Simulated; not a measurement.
# In6Dy10, PBEsol: a self-consistent calculation at fixed positions

Program: an electronic-structure code (development build), plane waves with its own PAW datasets. The cell is a slab in vacuum. It was generated, and needn't be a real material.

## Input

Lengths are in Å, energies in eV and positions fractional. Keys for the starting density, mixing and convergence are left out.

```yaml
crystal:
  lattice:
    - [9.254577, 0.0, 0.0]
    - [-0.723684, 9.035081, 0.0]
    - [0.0, 0.0, 15.325607]
  atoms:
    - { symbol: In, position: [0.544094, 0.806364, 0.050834] }
    - { symbol: In, position: [0.32127, 0.366494, 0.241924] }
    - { symbol: In, position: [0.672318, 0.999869, 0.293471] }
    - { symbol: In, position: [0.883857, 0.421154, 0.131936] }
    - { symbol: Dy, position: [0.556163, 0.437027, 0.090719] }
    - { symbol: Dy, position: [0.657573, 0.344016, 0.274217] }
    - { symbol: In, position: [0.155569, 0.841758, 0.275749] }
    - { symbol: In, position: [0.039975, 0.963008, 0.08821] }
    - { symbol: Dy, position: [0.032296, 0.133783, 0.250795] }
    - { symbol: Dy, position: [0.83282, 0.768076, 0.209364] }
    - { symbol: Dy, position: [0.184185, 0.645331, 0.103537] }
    - { symbol: Dy, position: [0.415799, 0.046522, 0.152373] }
    - { symbol: Dy, position: [0.464759, 0.711431, 0.290045] }
    - { symbol: Dy, position: [0.058038, 0.505267, 0.32886] }
    - { symbol: Dy, position: [0.760974, 0.098513, 0.076014] }
    - { symbol: Dy, position: [0.1471, 0.269714, 0.025355] }
kpoints:
  mp_grid: { grid: [2, 2, 1], shift: [0.0, 0.0, 0.0] }
magnetization:
  spin_polarized: false
scf:
  occupations: { method: fermi_dirac }
hamiltonian:
  pseudopotentials: { kind: paw }
  xc: pbesol
basis:
  ecutwfc: 420
```

## Result

- Free energy: -138079.3779 eV per cell, -8629.9611 eV per atom (its zero depends on the PAW datasets)
- Energy extrapolated to zero smearing: -138075.3547 eV per cell
- Valence electrons: 278
- k-points at the start of the run: 4
- Spin: not polarised

Electrons near each atom are the smooth valence density's integral over a sphere (radii in Å: In 1.40, Dy 1.40). The spheres may overlap, only waves up to 11 Å⁻¹ are summed, and the values aren't ionic charges.

| Atom | Electrons |
|---|---|
| In 1 | 11.43 |
| In 2 | 11.53 |
| In 3 | 11.52 |
| In 4 | 11.56 |
| Dy 5 | 17.88 |
| Dy 6 | 17.90 |
| In 7 | 11.56 |
| In 8 | 11.62 |
| Dy 9 | 17.89 |
| Dy 10 | 17.88 |
| Dy 11 | 17.82 |
| Dy 12 | 17.85 |
| Dy 13 | 17.83 |
| Dy 14 | 17.85 |
| Dy 15 | 17.90 |
| Dy 16 | 17.85 |

Long-wave Fourier components of the smooth valence density, as its integral over the cell times exp(-iG·r), in electrons:

| h k l | d, Å | Re | Im |
|---|---|---|---|
| 0 0 1 | 15.326 | 94.3 | -202 |
| 1 0 0 | 9.225 | 7.88 | -0.83 |
| 0 1 0 | 9.035 | -0.55 | -9.60 |
| 1 0 1 | 7.904 | 3.40 | -5.77 |
| 1 0 -1 | 7.904 | -4.44 | 2.75 |
| 0 1 1 | 7.783 | 12.8 | -13.7 |
| 0 1 -1 | 7.783 | 10.5 | -17.1 |
| 0 0 2 | 7.663 | -63.2 | -72.4 |
| 1 -1 0 | 6.729 | -6.26 | 23.5 |
| 1 1 0 | 6.212 | 11.1 | 3.76 |
| 1 -1 1 | 6.161 | 15.8 | 16.6 |
| 1 -1 -1 | 6.161 | 4.62 | 0.10 |
| 1 0 2 | 5.894 | 5.45 | -3.15 |
| 1 0 -2 | 5.894 | -5.23 | -12.1 |

This state isn't known to be the ground state.
